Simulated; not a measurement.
# BiRb2NaF6, PBE: a self-consistent calculation at fixed positions

Program: an electronic-structure code (development build), plane waves with its own PAW datasets. The cell is strained, with displaced atoms. It was generated, and needn't be a real material.

## Input

Lengths are in Å, energies in eV and positions fractional. Keys for the starting density, mixing and convergence are left out.

```yaml
crystal:
  lattice:
    - [-0.357948, 4.446855, 4.33794]
    - [4.146782, -0.247003, 4.226995]
    - [4.262111, 4.451239, -0.362332]
  atoms:
    - { symbol: Bi, position: [0.982592, 0.029691, 0.031279] }
    - { symbol: Rb, position: [0.249475, 0.229938, 0.247606] }
    - { symbol: Rb, position: [0.766858, 0.743296, 0.784472] }
    - { symbol: Na, position: [0.533073, 0.439631, 0.482793] }
    - { symbol: F, position: [0.753748, 0.229262, 0.22202] }
    - { symbol: F, position: [0.17333, 0.777226, 0.26284] }
    - { symbol: F, position: [0.221961, 0.729547, 0.773732] }
    - { symbol: F, position: [0.688797, 0.24197, 0.766825] }
    - { symbol: F, position: [0.284319, 0.221507, 0.739584] }
    - { symbol: F, position: [0.770281, 0.797271, 0.250475] }
kpoints:
  mp_grid: { grid: [4, 4, 4], shift: [0.0, 0.0, 0.0] }
magnetization:
  spin_polarized: false
scf:
  occupations: { method: fermi_dirac }
  lower_state_search: "off"
hamiltonian:
  pseudopotentials: { kind: paw }
  xc: pbe
basis:
  ecutwfc: 420
```

## Result

- Free energy: -25273.0686 eV per cell, -2527.3069 eV per atom (its zero depends on the PAW datasets)
- Energy extrapolated to zero smearing: -25273.0686 eV per cell
- Valence electrons: 84
- k-points at the start of the run: 36
- Spin: not polarised

Electrons near each atom are the smooth valence density's integral over a sphere (radii in Å: Bi 1.40, Rb 1.40, Na 1.40, F 0.96). The spheres may overlap, only waves up to 11 Å⁻¹ are summed, and the values aren't ionic charges.

| Atom | Electrons |
|---|---|
| Bi 1 | 13.68 |
| Rb 2 | 7.45 |
| Rb 3 | 7.46 |
| Na 4 | 8.61 |
| F 5 | 6.95 |
| F 6 | 6.77 |
| F 7 | 6.67 |
| F 8 | 6.69 |
| F 9 | 6.71 |
| F 10 | 6.77 |

Long-wave Fourier components of the smooth valence density, as its integral over the cell times exp(-iG·r), in electrons:

| h k l | d, Å | Re | Im |
|---|---|---|---|
| 0 0 1 | 5.342 | 6.97 | -2.73 |
| 1 0 0 | 5.341 | 5.87 | 3.12 |
| 0 1 0 | 5.149 | 9.09 | -5.25 |
| 1 1 1 | 4.787 | 3.61 | -5.28 |
| 1 0 1 | 4.561 | 19.8 | -4.79 |
| 1 1 0 | 4.439 | 18.2 | 10.2 |
| 0 1 1 | 4.359 | 17.1 | -4.21 |
| 1 0 -1 | 3.295 | 11.6 | 8.27 |
| 0 1 -1 | 3.281 | 12.8 | 5.53 |
| 1 -1 0 | 3.248 | 12.5 | -8.66 |
| 2 1 1 | 3.090 | 14.9 | -1.93 |
| 1 1 2 | 3.063 | 10.5 | -8.75 |
| 1 2 1 | 2.953 | 10.9 | 1.87 |
| 1 -1 1 | 2.796 | 2.77 | 2.65 |

This state isn't known to be the ground state.
